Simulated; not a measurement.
# Ba16O16, PBE +U: a self-consistent calculation at fixed positions

Program: an electronic-structure code (development build), plane waves with its own PAW datasets. The cell is a crystal's, with a point defect. It was generated, and needn't be a real material.

## Input

Lengths are in Å, energies in eV and positions fractional. Keys for the starting density, mixing and convergence are left out.

```yaml
crystal:
  lattice:
    - [-5.59487644, 5.59487644, 5.59487644]
    - [5.59487644, -5.59487644, 5.59487644]
    - [5.59487644, 5.59487644, -5.59487644]
  atoms:
    - { symbol: Ba, position: [0.987508266, 0.987508266, 0.0] }
    - { symbol: Ba, position: [0.987508266, 0.25, 0.737508266] }
    - { symbol: Ba, position: [0.0, 0.5, 0.5] }
    - { symbol: Ba, position: [0.0, 0.75, 0.25] }
    - { symbol: Ba, position: [0.25, 0.987508266, 0.737508266] }
    - { symbol: Ba, position: [0.25, 0.25, 0.5] }
    - { symbol: Ba, position: [0.25, 0.512491734, 0.262491734] }
    - { symbol: Ba, position: [0.25, 0.75, 0.0] }
    - { symbol: Ba, position: [0.5, 0.0, 0.5] }
    - { symbol: Ba, position: [0.512491734, 0.25, 0.262491734] }
    - { symbol: Ba, position: [0.512491734, 0.512491734, 0.0] }
    - { symbol: Ba, position: [0.5, 0.75, 0.75] }
    - { symbol: Ba, position: [0.75, 0.0, 0.25] }
    - { symbol: Ba, position: [0.75, 0.25, 0.0] }
    - { symbol: Ba, position: [0.75, 0.5, 0.75] }
    - { symbol: Ba, position: [0.75, 0.75, 0.5] }
    - { symbol: O, position: [0.5, 0.5, 0.5] }
    - { symbol: O, position: [0.5, 0.75, 0.25] }
    - { symbol: O, position: [0.5, 0.0, 0.0] }
    - { symbol: O, position: [0.5, 0.25, 0.75] }
    - { symbol: O, position: [0.75, 0.5, 0.25] }
    - { symbol: O, position: [0.75, 0.75, 0.0] }
    - { symbol: O, position: [0.75, 0.0, 0.75] }
    - { symbol: O, position: [0.75, 0.25, 0.5] }
    - { symbol: O, position: [0.0, 0.5, 0.0] }
    - { symbol: O, position: [0.0, 0.75, 0.75] }
    - { symbol: O, position: [0.0, 0.0, 0.5] }
    - { symbol: O, position: [0.0, 0.25, 0.25] }
    - { symbol: O, position: [0.25, 0.5, 0.75] }
    - { symbol: O, position: [0.25, 0.75, 0.5] }
    - { symbol: O, position: [0.25, 0.0, 0.25] }
    - { symbol: O, position: [0.25, 0.25, 0.0] }
kpoints:
  mp_grid: { grid: [3, 3, 3], shift: [0.5, 0.5, 0.5] }
magnetization:
  spin_polarized: true
  initial_magnetization: 1.0
scf:
  occupations: { method: fermi_dirac, width: 0.0102 }
hamiltonian:
  pseudopotentials: { kind: paw }
  xc: pbe
  hubbard:
    projectors: all-electron-ortho-atomic
    sites: [{ species: O, l: p, u_eff: 5.08 }]
basis:
  ecutwfc: 420
total_charge: 1
```

## Result

- Free energy: -104300.9035 eV per cell, -3259.4032 eV per atom (its zero depends on the PAW datasets)
- Energy extrapolated to zero smearing: -104300.9035 eV per cell
- Valence electrons: 255
- k-points at the start of the run: 14 (the crystal's symmetry wasn't imposed)
- Spin: collinear

Electrons near each atom are the smooth valence density's integral over a sphere (radii in Å: Ba 1.40, O 0.95). The spheres may overlap, only waves up to 11 Å⁻¹ are summed, and the values aren't ionic charges. The spin moments are the program's own, from other spheres that don't overlap.

| Atom | Electrons | Spin moment, μB |
|---|---|---|
| Ba 1 | 7.37 | 0.00 |
| Ba 2 | 7.37 | 0.00 |
| Ba 3 | 7.38 | 0.00 |
| Ba 4 | 7.38 | 0.00 |
| Ba 5 | 7.37 | 0.00 |
| Ba 6 | 7.37 | 0.00 |
| Ba 7 | 7.37 | 0.00 |
| Ba 8 | 7.38 | 0.00 |
| Ba 9 | 7.38 | 0.00 |
| Ba 10 | 7.37 | 0.00 |
| Ba 11 | 7.37 | 0.00 |
| Ba 12 | 7.38 | 0.00 |
| Ba 13 | 7.38 | 0.00 |
| Ba 14 | 7.37 | 0.00 |
| Ba 15 | 7.38 | 0.00 |
| Ba 16 | 7.37 | 0.00 |
| O 17 | 5.64 | 0.00 |
| O 18 | 5.64 | 0.00 |
| O 19 | 5.64 | 0.00 |
| O 20 | 5.64 | 0.00 |
| O 21 | 5.64 | 0.00 |
| O 22 | 5.66 | -0.01 |
| O 23 | 5.64 | 0.00 |
| O 24 | 5.66 | -0.01 |
| O 25 | 5.64 | 0.00 |
| O 26 | 5.64 | 0.00 |
| O 27 | 5.64 | 0.00 |
| O 28 | 5.64 | 0.00 |
| O 29 | 5.64 | 0.00 |
| O 30 | 5.66 | -0.01 |
| O 31 | 5.64 | 0.00 |
| O 32 | 5.41 | -0.92 |

Long-wave Fourier components of the smooth valence density, as its integral over the cell times exp(-iG·r), in electrons:

| h k l | d, Å | Re | Im |
|---|---|---|---|
| 1 0 0 | 7.912 | 0.00 | 2.81 |
| 0 0 1 | 7.912 | -2.81 | 0.00 |
| 0 1 0 | 7.912 | 0.00 | 2.79 |
| 0 1 -1 | 7.912 | 0.00 | 2.79 |
| 1 0 -1 | 7.912 | 0.00 | 2.81 |
| 1 -1 0 | 7.912 | -2.79 | 0.00 |
| 1 1 -1 | 5.595 | 0.30 | 0.00 |
| 1 -1 1 | 5.595 | -0.30 | 0.00 |
| 1 -1 -1 | 5.595 | -0.30 | 0.00 |
| 0 1 1 | 4.568 | 0.00 | 2.03 |
| 0 1 -2 | 4.568 | 0.00 | 2.03 |
| 0 2 -1 | 4.568 | 1.93 | 0.00 |
| 1 0 1 | 4.568 | 0.00 | 2.06 |
| 1 1 0 | 4.568 | 2.03 | 0.00 |

This state isn't known to be the ground state.
